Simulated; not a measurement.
# SbY, r2SCAN with spin-orbit coupling: a self-consistent calculation at fixed positions

Program: an electronic-structure code (development build), plane waves with its own PAW datasets. The cell matches entry 1539216 of the Crystallography Open Database, at 0.995 times its volume per atom.

## Input

Lengths are in Å, energies in eV and positions fractional. Keys for the starting density, mixing and convergence are left out.

```yaml
crystal:
  lattice:
    - [0.0, 3.077499, 3.077499]
    - [3.077499, 0.0, 3.077499]
    - [3.077499, 3.077499, 0.0]
  atoms:
    - { symbol: Sb, position: [0.0, 0.0, 0.0] }
    - { symbol: "Y", position: [0.5, 0.5, 0.5] }
kpoints:
  mp_grid: { grid: [5, 5, 5], shift: [0.0, 0.0, 0.0] }
magnetization:
  noncollinear: true
  spin_orbit: true
scf:
  occupations: { method: fermi_dirac }
hamiltonian:
  pseudopotentials: { kind: paw_fr }
  xc: r2scan
basis:
  ecutwfc: 500
```

## Result

- Free energy: -10346.1804 eV per cell, -5173.0902 eV per atom (its zero depends on the PAW datasets)
- Energy extrapolated to zero smearing: -10346.1746 eV per cell
- Valence electrons: 26
- k-points at the start of the run: 10
- Spin: spinor wavefunctions, with every site's spin moment under 0.01 μB

Electrons near each atom are the smooth valence density's integral over a sphere (radii in Å: Sb 1.40, Y 1.40). The spheres may overlap, only waves up to 11 Å⁻¹ are summed, and the values aren't ionic charges.

| Atom | Electrons |
|---|---|
| Sb 1 | 13.38 |
| Y 2 | 8.80 |

Long-wave Fourier components of the smooth valence density, as its integral over the cell times exp(-iG·r), in electrons:

| h k l | d, Å | Re | Im |
|---|---|---|---|
| 0 0 1 | 3.554 | 4.02 | 0.00 |
| 0 1 0 | 3.554 | 4.02 | 0.00 |
| 1 0 0 | 3.554 | 4.02 | 0.00 |
| 1 1 1 | 3.554 | 4.02 | 0.00 |
| 0 1 1 | 3.078 | 14.5 | 0.00 |
| 1 0 1 | 3.078 | 14.5 | 0.00 |
| 1 1 0 | 3.078 | 14.5 | 0.00 |
| 1 2 1 | 2.176 | 9.75 | 0.00 |
| 2 1 1 | 2.176 | 9.75 | 0.00 |
| 0 1 -1 | 2.176 | 9.75 | 0.00 |
| 1 0 -1 | 2.176 | 9.75 | 0.00 |
| 1 1 2 | 2.176 | 9.75 | 0.00 |
| 1 -1 0 | 2.176 | 9.75 | 0.00 |
| 0 1 2 | 1.856 | 2.79 | 0.00 |

This state isn't known to be the ground state.
